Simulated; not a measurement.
# Br24Ti8, r2SCAN: a self-consistent calculation at fixed positions

Program: an electronic-structure code (development build), plane waves with its own PAW datasets. The cell is strained, with displaced atoms. It was generated, and needn't be a real material.

## Input

Lengths are in Å, energies in eV and positions fractional. Keys for the starting density, mixing and convergence are left out.

```yaml
crystal:
  lattice:
    - [-0.041652, -7.576601, -6.157735]
    - [6.333597, 3.618717, -5.884671]
    - [9.532307, -5.569407, -0.037117]
  atoms:
    - { symbol: Br, position: [0.706148, 0.545511, 0.922988] }
    - { symbol: Br, position: [0.171613, 0.02284, 0.939405] }
    - { symbol: Br, position: [0.437766, 0.776848, 0.419048] }
    - { symbol: Br, position: [0.921546, 0.295263, 0.426225] }
    - { symbol: Br, position: [0.060232, 0.678366, 0.592445] }
    - { symbol: Br, position: [0.553943, 0.208192, 0.574989] }
    - { symbol: Br, position: [0.825416, 0.993276, 0.055041] }
    - { symbol: Br, position: [0.304596, 0.464606, 0.06357] }
    - { symbol: Br, position: [0.546295, 0.212675, 0.251747] }
    - { symbol: Br, position: [0.047258, 0.71811, 0.251754] }
    - { symbol: Br, position: [0.770178, 0.962061, 0.754607] }
    - { symbol: Br, position: [0.298737, 0.459591, 0.74141] }
    - { symbol: Br, position: [0.69874, 0.562656, 0.215879] }
    - { symbol: Br, position: [0.200973, 0.025047, 0.247826] }
    - { symbol: Br, position: [0.951, 0.273205, 0.746347] }
    - { symbol: Br, position: [0.454132, 0.772794, 0.754322] }
    - { symbol: Ti, position: [0.508882, 0.50878, 0.139863] }
    - { symbol: Ti, position: [0.009337, 0.977941, 0.158677] }
    - { symbol: Ti, position: [0.260901, 0.717894, 0.663121] }
    - { symbol: Ti, position: [0.722071, 0.245403, 0.678633] }
    - { symbol: Ti, position: [0.24636, 0.782013, 0.321801] }
    - { symbol: Ti, position: [0.765258, 0.265378, 0.328203] }
    - { symbol: Ti, position: [0.9981, 0.998568, 0.8357] }
    - { symbol: Ti, position: [0.492416, 0.512916, 0.838594] }
    - { symbol: Br, position: [0.288197, 0.445408, 0.397113] }
    - { symbol: Br, position: [0.771169, 0.944374, 0.413035] }
    - { symbol: Br, position: [0.03701, 0.699168, 0.90937] }
    - { symbol: Br, position: [0.54658, 0.21668, 0.902341] }
    - { symbol: Br, position: [0.447495, 0.781908, 0.090918] }
    - { symbol: Br, position: [0.944841, 0.272545, 0.093868] }
    - { symbol: Br, position: [0.210226, 0.038333, 0.587424] }
    - { symbol: Br, position: [0.703101, 0.541437, 0.57244] }
kpoints:
  mp_grid: { grid: [2, 2, 2], shift: [0.0, 0.0, 0.5] }
magnetization:
  spin_polarized: false
scf:
  occupations: { method: cold, width: 0.0136 }
  lower_state_search: "off"
hamiltonian:
  pseudopotentials: { kind: paw }
  xc: r2scan
basis:
  ecutwfc: 500
```

## Result

- Free energy: -87102.2291 eV per cell, -2721.9447 eV per atom (its zero depends on the PAW datasets)
- Energy extrapolated to zero smearing: -87102.2287 eV per cell
- Valence electrons: 264
- k-points at the start of the run: 4
- Spin: not polarised

Electrons near each atom are the smooth valence density's integral over a sphere (radii in Å: Br 1.40, Ti 1.40). The spheres may overlap, only waves up to 11 Å⁻¹ are summed, and the values aren't ionic charges.

| Atom | Electrons |
|---|---|
| Br 1 | 6.21 |
| Br 2 | 6.34 |
| Br 3 | 6.21 |
| Br 4 | 6.25 |
| Br 5 | 6.16 |
| Br 6 | 6.18 |
| Br 7 | 6.29 |
| Br 8 | 6.23 |
| Br 9 | 6.13 |
| Br 10 | 6.26 |
| Br 11 | 6.13 |
| Br 12 | 6.23 |
| Br 13 | 6.16 |
| Br 14 | 6.33 |
| Br 15 | 6.18 |
| Br 16 | 6.24 |
| Ti 17 | 10.97 |
| Ti 18 | 11.26 |
| Ti 19 | 10.97 |
| Ti 20 | 10.98 |
| Ti 21 | 11.10 |
| Ti 22 | 10.85 |
| Ti 23 | 10.94 |
| Ti 24 | 11.01 |
| Br 25 | 6.10 |
| Br 26 | 6.08 |
| Br 27 | 6.12 |
| Br 28 | 6.22 |
| Br 29 | 6.20 |
| Br 30 | 6.18 |
| Br 31 | 6.10 |
| Br 32 | 6.12 |

Long-wave Fourier components of the smooth valence density, as its integral over the cell times exp(-iG·r), in electrons:

| h k l | d, Å | Re | Im |
|---|---|---|---|
| 0 0 1 | 9.376 | 5.73 | 1.14 |
| 1 0 0 | 8.969 | -1.82 | 0.76 |
| 0 1 0 | 8.606 | -2.04 | 3.55 |
| 1 0 1 | 8.266 | 0.63 | -2.57 |
| 0 1 1 | 8.085 | 2.69 | -1.70 |
| 1 1 1 | 7.009 | -0.10 | -1.71 |
| 1 -1 0 | 6.437 | -0.49 | 0.21 |
| 1 1 0 | 6.005 | 91.1 | -0.40 |
| 1 0 -1 | 5.507 | 3.52 | 4.75 |
| 0 1 -1 | 5.387 | -1.63 | 5.71 |
| 1 -1 -1 | 5.338 | 52.5 | -0.67 |
| 1 1 2 | 5.290 | -36.8 | -5.87 |
| 1 -1 1 | 5.277 | 36.3 | 0.12 |
| 1 0 2 | 5.026 | -2.67 | 3.87 |

This state isn't known to be the ground state.
